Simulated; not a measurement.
# B2Se4, r2SCAN0: a self-consistent calculation at fixed positions

Program: an electronic-structure code (development build), plane waves with its own PAW datasets. The cell is a known structure type with other elements put in, then strained and with its atoms displaced. It was generated, and needn't be a real material.

## Input

Lengths are in Å, energies in eV and positions fractional. Keys for the starting density, mixing and convergence are left out.

```yaml
crystal:
  lattice:
    - [4.60626, 0.041174, -0.030059]
    - [0.049833, 5.572656, -0.009075]
    - [-0.022789, -0.005685, 3.447853]
  atoms:
    - { symbol: B, position: [0.9562, 0.960488, 0.013115] }
    - { symbol: B, position: [0.512797, 0.48609, 0.413899] }
    - { symbol: Se, position: [0.190742, 0.405538, 0.006602] }
    - { symbol: Se, position: [0.743902, 0.686787, 0.002478] }
    - { symbol: Se, position: [0.751815, 0.113116, 0.54473] }
    - { symbol: Se, position: [0.297648, 0.930912, 0.556588] }
kpoints:
  mp_grid: { grid: [3, 2, 4], shift: [0, 0, 0] }
magnetization:
  spin_polarized: false
scf:
  occupations: { method: gaussian, width: 0.0201 }
hamiltonian:
  pseudopotentials: { kind: paw }
  xc: r2scan0
basis:
  ecutwfc: 500
```

## Result

The hybrid ran on the mesh above. Its free energy and density were then corrected to a 4×3×5 mesh, by adding the change that an r2SCAN run showed between the two meshes.

- Free energy: -22215.5431 eV per cell, -3702.5905 eV per atom (its zero depends on the PAW datasets)
- Valence electrons: 70
- k-points at the start of the run: 14
- Spin: not polarised

Electrons near each atom are the smooth valence density's integral over a sphere (radii in Å: B 1.15, Se 1.40). The spheres may overlap, only waves up to 11 Å⁻¹ are summed, and the values aren't ionic charges.

| Atom | Electrons |
|---|---|
| B 1 | 3.11 |
| B 2 | 2.52 |
| Se 3 | 15.16 |
| Se 4 | 15.51 |
| Se 5 | 15.38 |
| Se 6 | 15.22 |

Long-wave Fourier components of the smooth valence density, as its integral over the cell times exp(-iG·r), in electrons:

| h k l | d, Å | Re | Im |
|---|---|---|---|
| 0 1 0 | 5.572 | 6.19 | 2.22 |
| 1 0 0 | 4.605 | 0.51 | 2.04 |
| 1 1 0 | 3.581 | -8.19 | -0.32 |
| 1 -1 0 | 3.519 | 1.37 | 7.49 |
| 0 0 1 | 3.448 | 1.52 | 5.76 |
| 0 1 -1 | 2.936 | -27.8 | 0.24 |
| 0 1 1 | 2.928 | -27.4 | 13.3 |
| 0 2 0 | 2.786 | 6.85 | 0.68 |
| 1 0 -1 | 2.777 | 7.74 | 1.01 |
| 1 0 1 | 2.743 | 8.40 | -0.45 |
| 1 1 -1 | 2.499 | -25.2 | 1.74 |
| 1 -1 -1 | 2.473 | 22.2 | 10.3 |
| 1 1 1 | 2.469 | -21.9 | 5.95 |
| 1 -1 1 | 2.453 | 23.5 | 1.13 |

This state isn't known to be the ground state.
